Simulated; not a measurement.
# Sc2F6, r2SCAN: a self-consistent calculation at fixed positions

Program: an electronic-structure code (development build), plane waves with its own PAW datasets. The cell is a slab in vacuum. It was generated, and needn't be a real material.

## Input

Lengths are in Å, energies in eV and positions fractional. Keys for the starting density, mixing and convergence are left out.

```yaml
crystal:
  lattice:
    - [5.639109, 0.0, 0.0]
    - [1.04413, 7.536536, 0.0]
    - [0.0, 0.0, 18.85751113]
  atoms:
    - { symbol: Sc, position: [0.277458, 0.222721, 0.4955275] }
    - { symbol: Sc, position: [0.276918, 0.753778, 0.50059471] }
    - { symbol: F, position: [0.893786, 0.308009, 0.54826307] }
    - { symbol: F, position: [0.25215, 0.99026, 0.52877823] }
    - { symbol: F, position: [0.584856, 0.664578, 0.54925123] }
    - { symbol: F, position: [0.556957, 0.192804, 0.45074877] }
    - { symbol: F, position: [0.26907, 0.495888, 0.47217868] }
    - { symbol: F, position: [0.956403, 0.816784, 0.45509811] }
kpoints:
  mp_grid: { grid: [3, 3, 1], shift: [0.5, 0.0, 0.0] }
magnetization:
  spin_polarized: false
scf:
  occupations: { method: fermi_dirac }
  lower_state_search: "off"
hamiltonian:
  pseudopotentials: { kind: paw }
  xc: r2scan
efield:
  axis: 3
  dipole_correction: true
  amplitude: 0.275
basis:
  ecutwfc: 500
```

## Result

- Free energy: -9148.3681 eV per cell, -1143.5460 eV per atom (its zero depends on the PAW datasets)
- Energy extrapolated to zero smearing: -9148.3680 eV per cell
- Valence electrons: 64
- k-points at the start of the run: 5
- Spin: not polarised

Electrons near each atom are the smooth valence density's integral over a sphere (radii in Å: Sc 1.40, F 0.96). The spheres may overlap, only waves up to 11 Å⁻¹ are summed, and the values aren't ionic charges.

| Atom | Electrons |
|---|---|
| Sc 1 | 10.05 |
| Sc 2 | 9.95 |
| F 3 | 6.63 |
| F 4 | 6.84 |
| F 5 | 6.68 |
| F 6 | 6.75 |
| F 7 | 6.75 |
| F 8 | 6.70 |

Long-wave Fourier components of the smooth valence density, as its integral over the cell times exp(-iG·r), in electrons:

| h k l | d, Å | Re | Im |
|---|---|---|---|
| 0 0 1 | 18.858 | -61.8 | -0.04 |
| 0 0 2 | 9.429 | 55.7 | 0.12 |
| 0 1 0 | 7.537 | 0.84 | -0.30 |
| 0 1 1 | 6.998 | -1.30 | -0.73 |
| 0 1 -1 | 6.998 | -0.45 | 1.19 |
| 0 0 3 | 6.286 | -46.4 | -0.26 |
| 0 1 2 | 5.887 | 1.78 | 1.62 |
| 0 1 -2 | 5.887 | 0.20 | -1.67 |
| 1 0 0 | 5.586 | -3.91 | -17.9 |
| 1 0 1 | 5.356 | 2.53 | 18.2 |
| 1 0 -1 | 5.356 | 5.05 | 18.0 |
| 0 1 3 | 4.827 | -2.20 | -2.10 |
| 0 1 -3 | 4.827 | -0.09 | 1.58 |
| 1 1 0 | 4.815 | 3.77 | -1.35 |

This state isn't known to be the ground state.
